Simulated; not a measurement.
# CsHgF3, ωPBEh: a self-consistent calculation at fixed positions

Program: an electronic-structure code (development build), plane waves with its own PAW datasets. The cell is strained, with displaced atoms. It was generated, and needn't be a real material.

## Input

Lengths are in Å, energies in eV and positions fractional. Keys for the starting density, mixing and convergence are left out.

```yaml
crystal:
  lattice:
    - [4.638042, 0.102874, -0.129387]
    - [0.102874, 4.388076, -0.055425]
    - [-0.129387, -0.055425, 4.66569]
  atoms:
    - { symbol: Cs, position: [0.011738, 0.040371, 0.99634] }
    - { symbol: Hg, position: [0.486372, 0.507563, 0.505013] }
    - { symbol: F, position: [0.994165, 0.487971, 0.498461] }
    - { symbol: F, position: [0.480524, 0.996588, 0.485669] }
    - { symbol: F, position: [0.499791, 0.50157, 0.997197] }
kpoints:
  mp_grid: { grid: [2, 3, 2], shift: [0, 0, 0] }
magnetization:
  spin_polarized: false
scf:
  occupations: { method: fermi_dirac, width: 0.0586 }
hamiltonian:
  pseudopotentials: { kind: paw }
  xc: wpbeh
basis:
  ecutwfc: 420
```

## Result

The hybrid ran on the mesh above. Its free energy and density were then corrected to a 4×4×4 mesh, by adding the change that a PBE run showed between the two meshes.

- Free energy: -21903.6837 eV per cell, -4380.7367 eV per atom (its zero depends on the PAW datasets)
- Valence electrons: 50
- k-points at the start of the run: 8
- Spin: not polarised

Electrons near each atom are the smooth valence density's integral over a sphere (radii in Å: Cs 1.40, Hg 1.40, F 0.96). The spheres may overlap, only waves up to 11 Å⁻¹ are summed, and the values aren't ionic charges.

| Atom | Electrons |
|---|---|
| Cs 1 | 6.69 |
| Hg 2 | 18.39 |
| F 3 | 6.70 |
| F 4 | 6.72 |
| F 5 | 6.70 |

Long-wave Fourier components of the smooth valence density, as the integral over the cell of the density times exp(-iG·r), in electrons:

| h k l | d, Å | Re | Im |
|---|---|---|---|
| 0 0 1 | 4.659 | -16.9 | 0.10 |
| 1 0 0 | 4.629 | -16.9 | -2.32 |
| 0 1 0 | 4.384 | -17.0 | -0.84 |
| 1 0 -1 | 3.378 | 11.3 | 1.35 |
| 1 1 0 | 3.256 | 10.9 | -2.14 |
| 0 1 -1 | 3.229 | 10.8 | -0.21 |
| 1 0 1 | 3.198 | 10.6 | 1.37 |
| 0 1 1 | 3.157 | 10.5 | -1.96 |
| 1 -1 0 | 3.114 | 10.3 | 1.99 |
| 1 1 -1 | 2.741 | 6.48 | -0.96 |
| 1 -1 -1 | 2.614 | 6.45 | -1.70 |
| 1 1 1 | 2.602 | 6.03 | 1.14 |
| 1 -1 1 | 2.565 | 6.13 | 0.25 |
| 0 0 2 | 2.330 | 25.0 | 0.53 |

This state isn't known to be the ground state.
